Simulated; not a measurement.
# Ag5Pb2Rh6, r2SCAN: a self-consistent calculation at fixed positions

Program: an electronic-structure code (development build), plane waves with its own PAW datasets. The cell is a known structure type with other elements put in, at an estimated volume. It was generated, and needn't be a real material.

## Input

Lengths are in Å, energies in eV and positions fractional. Keys for the starting density, mixing and convergence are left out.

```yaml
crystal:
  lattice:
    - [3.149783, 5.455579, 0.0]
    - [-3.149783, 5.455579, 0.0]
    - [0.0, 0.0, 6.823848]
  atoms:
    - { symbol: Ag, position: [0.0, 0.0, 0.2412] }
    - { symbol: Ag, position: [0.0, 0.0, 0.7588] }
    - { symbol: Pb, position: [0.6667, 0.6666, 0.5] }
    - { symbol: Pb, position: [0.3333, 0.3334, 0.5] }
    - { symbol: Ag, position: [0.5, 0.5, 0.0] }
    - { symbol: Ag, position: [0.0, 0.5, 0.0] }
    - { symbol: Ag, position: [0.5, 0.0, 0.0] }
    - { symbol: Rh, position: [0.6208, 0.3792, 0.6892] }
    - { symbol: Rh, position: [0.0, 0.6208, 0.6892] }
    - { symbol: Rh, position: [0.3792, 0.0, 0.6892] }
    - { symbol: Rh, position: [0.0, 0.3792, 0.3108] }
    - { symbol: Rh, position: [0.3792, 0.6208, 0.3108] }
    - { symbol: Rh, position: [0.6208, 0.0, 0.3108] }
kpoints:
  mp_grid: { grid: [4, 4, 3], shift: [0.0, 0.0, 0.0] }
magnetization:
  spin_polarized: false
scf:
  occupations: { method: fermi_dirac }
  lower_state_search: "off"
hamiltonian:
  pseudopotentials: { kind: paw }
  xc: r2scan
basis:
  ecutwfc: 500
```

## Result

- Free energy: -100332.4450 eV per cell, -7717.8804 eV per atom (its zero depends on the PAW datasets)
- Energy extrapolated to zero smearing: -100332.2559 eV per cell
- Valence electrons: 225
- k-points at the start of the run: 17
- Spin: not polarised

Electrons near each atom are the smooth valence density's integral over a sphere (radii in Å: Ag 1.40, Pb 1.40, Rh 1.40). The spheres may overlap, only waves up to 11 Å⁻¹ are summed, and the values aren't ionic charges.

| Atom | Electrons |
|---|---|
| Ag 1 | 18.26 |
| Ag 2 | 18.26 |
| Pb 3 | 13.20 |
| Pb 4 | 13.20 |
| Ag 5 | 18.45 |
| Ag 6 | 18.45 |
| Ag 7 | 18.45 |
| Rh 8 | 16.81 |
| Rh 9 | 16.81 |
| Rh 10 | 16.81 |
| Rh 11 | 16.81 |
| Rh 12 | 16.81 |
| Rh 13 | 16.81 |

Long-wave Fourier components of the smooth valence density, as its integral over the cell times exp(-iG·r), in electrons:

| h k l | d, Å | Re | Im |
|---|---|---|---|
| 0 0 1 | 6.824 | -4.79 | 0.00 |
| 0 1 0 | 5.456 | -7.95 | 0.00 |
| 1 0 0 | 5.456 | -7.93 | 0.00 |
| 1 1 0 | 5.456 | -7.93 | 0.00 |
| 0 1 1 | 4.261 | 0.86 | 0.00 |
| 0 1 -1 | 4.261 | 0.86 | 0.00 |
| 1 0 1 | 4.261 | 0.84 | 0.00 |
| 1 0 -1 | 4.261 | 0.84 | 0.00 |
| 1 1 1 | 4.261 | 0.84 | 0.00 |
| 1 1 -1 | 4.261 | 0.84 | 0.00 |
| 0 0 2 | 3.412 | -20.3 | 0.00 |
| 1 2 0 | 3.150 | -2.46 | 0.00 |
| 1 -1 0 | 3.150 | -2.46 | 0.00 |
| 2 1 0 | 3.150 | -2.46 | 0.00 |

This state isn't known to be the ground state.
